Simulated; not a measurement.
# Au2Rb2Sb6, a composed functional: a self-consistent calculation at fixed positions

Program: an electronic-structure code (development build), plane waves with its own PAW datasets. The cell is a known structure type with other elements put in, at an estimated volume. It was generated, and needn't be a real material.

## Input

Lengths are in Å, energies in eV and positions fractional. Keys for the starting density, mixing and convergence are left out.

```yaml
crystal:
  lattice:
    - [3.080206, 3.623148, 5.391703]
    - [3.080206, -3.623148, 5.391703]
    - [7.970743, 0.0, 0.0]
  atoms:
    - { symbol: Au, position: [0.0, 0.0, 0.0] }
    - { symbol: Au, position: [0.5, 0.5, 0.5] }
    - { symbol: Rb, position: [0.7328, 0.7328, 0.7643] }
    - { symbol: Rb, position: [0.2672, 0.2672, 0.2357] }
    - { symbol: Sb, position: [0.27012, 0.80132, 0.18228] }
    - { symbol: Sb, position: [0.19868, 0.72988, 0.81772] }
    - { symbol: Sb, position: [0.72988, 0.19868, 0.81772] }
    - { symbol: Sb, position: [0.80132, 0.27012, 0.18228] }
    - { symbol: Sb, position: [0.71716, 0.71716, 0.35074] }
    - { symbol: Sb, position: [0.28284, 0.28284, 0.64926] }
kpoints:
  mp_grid: { grid: [2, 2, 2], shift: [0, 0, 0] }
magnetization:
  spin_polarized: false
scf:
  occupations: { method: methfessel_paxton, width: 0.0848 }
hamiltonian:
  pseudopotentials: { kind: paw }
  xc: { exchange: pbesol, correlation: pbesol, exx: { coeff: 0.439 } }
basis:
  ecutwfc: 420
```

## Result

The hybrid ran on the mesh above. Its free energy and density were then corrected to a 3×3×3 mesh, by adding the change that a PBEsol run showed between the two meshes.

- Free energy: -71350.3098 eV per cell, -7135.0310 eV per atom (its zero depends on the PAW datasets)
- Valence electrons: 146
- k-points at the start of the run: 6
- Spin: not polarised

Electrons near each atom are the smooth valence density's integral over a sphere (radii in Å: Au 1.40, Rb 1.40, Sb 1.40). The spheres may overlap, only waves up to 11 Å⁻¹ are summed, and the values aren't ionic charges.

| Atom | Electrons |
|---|---|
| Au 1 | 18.52 |
| Au 2 | 18.26 |
| Rb 3 | 7.50 |
| Rb 4 | 7.50 |
| Sb 5 | 13.08 |
| Sb 6 | 13.08 |
| Sb 7 | 13.08 |
| Sb 8 | 13.08 |
| Sb 9 | 13.11 |
| Sb 10 | 13.11 |

Long-wave Fourier components of the smooth valence density, as its integral over the cell times exp(-iG·r), in electrons:

| h k l | d, Å | Re | Im |
|---|---|---|---|
| 0 0 1 | 6.921 | 7.55 | 0.00 |
| 0 1 0 | 6.014 | -1.96 | 0.00 |
| 1 0 0 | 6.014 | -1.96 | 0.00 |
| 1 1 1 | 5.904 | 6.13 | 0.00 |
| 1 1 0 | 5.392 | 41.0 | 0.00 |
| 0 1 1 | 5.328 | 42.1 | 0.00 |
| 1 0 1 | 5.328 | 42.1 | 0.00 |
| 0 1 -1 | 4.022 | 27.6 | 0.00 |
| 1 0 -1 | 4.022 | 27.6 | 0.00 |
| 1 1 2 | 3.930 | 13.9 | 0.00 |
| 1 -1 0 | 3.623 | 17.6 | 0.00 |
| 1 2 1 | 3.594 | 15.5 | 0.00 |
| 2 1 1 | 3.594 | 15.5 | 0.00 |
| 1 1 -1 | 3.495 | 44.5 | 0.00 |

This state isn't known to be the ground state.
